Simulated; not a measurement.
# OsRb2Cl6, PBE: a self-consistent calculation at fixed positions

Program: an electronic-structure code (development build), plane waves with its own PAW datasets. The cell is a known structure type with other elements put in, then strained and with its atoms displaced. It was generated, and needn't be a real material.

## Input

Lengths are in Å, energies in eV and positions fractional. Keys for the starting density, mixing and convergence are left out.

```yaml
crystal:
  lattice:
    - [-0.007991, 5.054384, 5.045499]
    - [5.045059, -0.007771, 5.04528]
    - [5.041153, 5.050259, -0.003866]
  atoms:
    - { symbol: Os, position: [0.985698, 0.022985, 0.004999] }
    - { symbol: Rb, position: [0.243122, 0.263895, 0.248196] }
    - { symbol: Rb, position: [0.738277, 0.760975, 0.738171] }
    - { symbol: Cl, position: [0.7453, 0.251692, 0.253074] }
    - { symbol: Cl, position: [0.251747, 0.765184, 0.23343] }
    - { symbol: Cl, position: [0.263597, 0.750816, 0.754488] }
    - { symbol: Cl, position: [0.771776, 0.227935, 0.760431] }
    - { symbol: Cl, position: [0.253231, 0.226576, 0.762015] }
    - { symbol: Cl, position: [0.760712, 0.761246, 0.231958] }
kpoints:
  mp_grid: { grid: [3, 3, 3], shift: [0.0, 0.0, 0.5] }
magnetization:
  spin_polarized: false
scf:
  occupations: { method: fermi_dirac }
  lower_state_search: "off"
hamiltonian:
  pseudopotentials: { kind: paw }
  xc: pbe
basis:
  ecutwfc: 420
```

## Result

- Free energy: -24406.1567 eV per cell, -2711.7952 eV per atom (its zero depends on the PAW datasets)
- Energy extrapolated to zero smearing: -24405.9938 eV per cell
- Valence electrons: 76
- k-points at the start of the run: 14
- Spin: not polarised

Electrons near each atom are the smooth valence density's integral over a sphere (radii in Å: Os 1.40, Rb 1.40, Cl 1.28). The spheres may overlap, only waves up to 11 Å⁻¹ are summed, and the values aren't ionic charges.

| Atom | Electrons |
|---|---|
| Os 1 | 14.53 |
| Rb 2 | 7.44 |
| Rb 3 | 7.44 |
| Cl 4 | 6.19 |
| Cl 5 | 6.17 |
| Cl 6 | 6.14 |
| Cl 7 | 6.23 |
| Cl 8 | 6.20 |
| Cl 9 | 6.18 |

Long-wave Fourier components of the smooth valence density, as its integral over the cell times exp(-iG·r), in electrons:

| h k l | d, Å | Re | Im |
|---|---|---|---|
| 1 0 0 | 5.836 | 13.5 | 1.03 |
| 0 1 0 | 5.836 | 15.7 | -1.70 |
| 0 0 1 | 5.830 | 15.1 | -0.39 |
| 1 1 1 | 5.824 | 15.6 | -1.14 |
| 1 0 1 | 5.056 | 10.8 | -0.82 |
| 1 1 0 | 5.047 | 10.7 | -1.35 |
| 0 1 1 | 5.047 | 10.4 | -0.36 |
| 1 -1 0 | 3.576 | 11.5 | 4.13 |
| 0 1 -1 | 3.573 | 12.0 | -2.45 |
| 2 1 1 | 3.571 | 11.7 | 1.31 |
| 1 0 -1 | 3.570 | 11.7 | 1.22 |
| 1 1 2 | 3.568 | 11.7 | 0.55 |
| 1 2 1 | 3.567 | 11.5 | -2.92 |
| 1 -1 1 | 3.050 | 7.49 | 1.88 |

This state isn't known to be the ground state.
